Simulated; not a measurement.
# Ga2, PBE: a self-consistent calculation at fixed positions

Program: an electronic-structure code (development build), plane waves with its own PAW datasets. The system is an isolated atom, molecule or cluster in a periodic box.

## Input

Lengths are in Å, energies in eV and positions fractional. Keys for the starting density, mixing and convergence are left out.

```yaml
crystal:
  lattice:
    - [9.829098, 0.0, 0.0]
    - [0.0, 6.876685, 0.0]
    - [0.0, 0.0, 9.30813]
  atoms:
    - { symbol: Ga, position: [0.773833, 0.816119, 0.867241] }
    - { symbol: Ga, position: [0.603371, 0.614398, 0.599071] }
kpoints:
  mp_grid: { grid: [1, 1, 1], shift: [0.0, 0.0, 0.0] }
magnetization:
  spin_polarized: false
scf:
  occupations: { method: fermi_dirac }
  lower_state_search: "off"
hamiltonian:
  pseudopotentials: { kind: paw }
  xc: pbe
basis:
  ecutwfc: 420
```

## Result

- Free energy: -7561.9588 eV per cell, -3780.9794 eV per atom (its zero depends on the PAW datasets)
- Energy extrapolated to zero smearing: -7561.8379 eV per cell
- Valence electrons: 26
- k-points at the start of the run: 1
- Spin: not polarised

Electrons near each atom are the smooth valence density's integral over a sphere (radii in Å: Ga 1.40). The spheres may overlap, only waves up to 11 Å⁻¹ are summed, and the values aren't ionic charges.

| Atom | Electrons |
|---|---|
| Ga 1 | 11.50 |
| Ga 2 | 11.50 |

Long-wave Fourier components of the smooth valence density, as its integral over the cell times exp(-iG·r), in electrons:

| h k l | d, Å | Re | Im |
|---|---|---|---|
| 1 0 0 | 9.829 | -8.01 | 19.7 |
| 0 0 1 | 9.308 | -1.72 | 16.2 |
| 0 1 0 | 6.877 | -4.16 | 18.7 |
| 1 0 1 | 6.758 | -3.92 | -2.10 |
| 1 0 -1 | 6.758 | 21.7 | 6.24 |
| 1 1 0 | 5.635 | -7.32 | -5.05 |
| 1 -1 0 | 5.635 | 22.6 | 3.82 |
| 0 1 1 | 5.531 | -1.99 | -0.67 |
| 0 1 -1 | 5.531 | 22.3 | 2.52 |
| 2 0 0 | 4.915 | -7.53 | -7.33 |
| 1 1 1 | 4.820 | -5.99 | 6.97 |
| 1 1 -1 | 4.820 | -10.0 | 18.4 |
| 1 -1 1 | 4.820 | -4.39 | 15.6 |
| 1 -1 -1 | 4.820 | 0.80 | -12.9 |

This state isn't known to be the ground state.
